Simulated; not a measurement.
# Y4Tl2, PBE: a self-consistent calculation at fixed positions

Program: an electronic-structure code (development build), plane waves with its own PAW datasets. The cell is a known structure type with other elements put in, at an estimated volume. It was generated, and needn't be a real material.

## Input

Lengths are in Å, energies in eV and positions fractional. Keys for the starting density, mixing and convergence are left out.

```yaml
crystal:
  lattice:
    - [5.416497, 0.0, 0.0]
    - [-2.708248, 4.690826, 0.0]
    - [0.0, 0.0, 6.74826]
  atoms:
    - { symbol: "Y", position: [0.3333, 0.6667, 0.75] }
    - { symbol: "Y", position: [0.6666, 0.3333, 0.25] }
    - { symbol: Tl, position: [0.3333, 0.6667, 0.25] }
    - { symbol: Tl, position: [0.6666, 0.3333, 0.75] }
    - { symbol: "Y", position: [0.0, 0.0, 0.0] }
    - { symbol: "Y", position: [0.0, 0.0, 0.5] }
kpoints:
  mp_grid: { grid: [4, 4, 3], shift: [0.0, 0.0, 0.5] }
magnetization:
  spin_polarized: false
scf:
  occupations: { method: methfessel_paxton, width: 0.0805 }
  lower_state_search: "off"
hamiltonian:
  pseudopotentials: { kind: paw }
  xc: pbe
basis:
  ecutwfc: 420
```

## Result

- Free energy: -38284.8219 eV per cell, -6380.8037 eV per atom (its zero depends on the PAW datasets)
- Energy extrapolated to zero smearing: -38284.8204 eV per cell
- Valence electrons: 70
- k-points at the start of the run: 14
- Spin: not polarised

Electrons near each atom are the smooth valence density's integral over a sphere (radii in Å: Y 1.40, Tl 1.40). The spheres may overlap, only waves up to 11 Å⁻¹ are summed, and the values aren't ionic charges.

| Atom | Electrons |
|---|---|
| Y 1 | 8.84 |
| Y 2 | 8.84 |
| Tl 3 | 11.43 |
| Tl 4 | 11.43 |
| Y 5 | 8.85 |
| Y 6 | 8.85 |

Long-wave Fourier components of the smooth valence density, as its integral over the cell times exp(-iG·r), in electrons:

| h k l | d, Å | Re | Im |
|---|---|---|---|
| 0 1 0 | 4.691 | -2.12 | 0.00 |
| 1 0 0 | 4.691 | -2.13 | -0.01 |
| 1 -1 0 | 4.691 | -2.13 | -0.01 |
| 0 1 1 | 3.852 | 3.58 | 0.00 |
| 0 1 -1 | 3.852 | -3.58 | 0.00 |
| 1 0 1 | 3.852 | -3.58 | 0.00 |
| 1 0 -1 | 3.852 | 3.58 | 0.00 |
| 1 -1 1 | 3.852 | 3.58 | 0.00 |
| 1 -1 -1 | 3.852 | -3.58 | 0.00 |
| 0 0 2 | 3.374 | -15.7 | 0.00 |
| 0 1 2 | 2.739 | 20.1 | 0.00 |
| 0 1 -2 | 2.739 | 20.1 | 0.00 |
| 1 0 2 | 2.739 | 20.1 | 0.00 |
| 1 0 -2 | 2.739 | 20.1 | 0.00 |

This state isn't known to be the ground state.
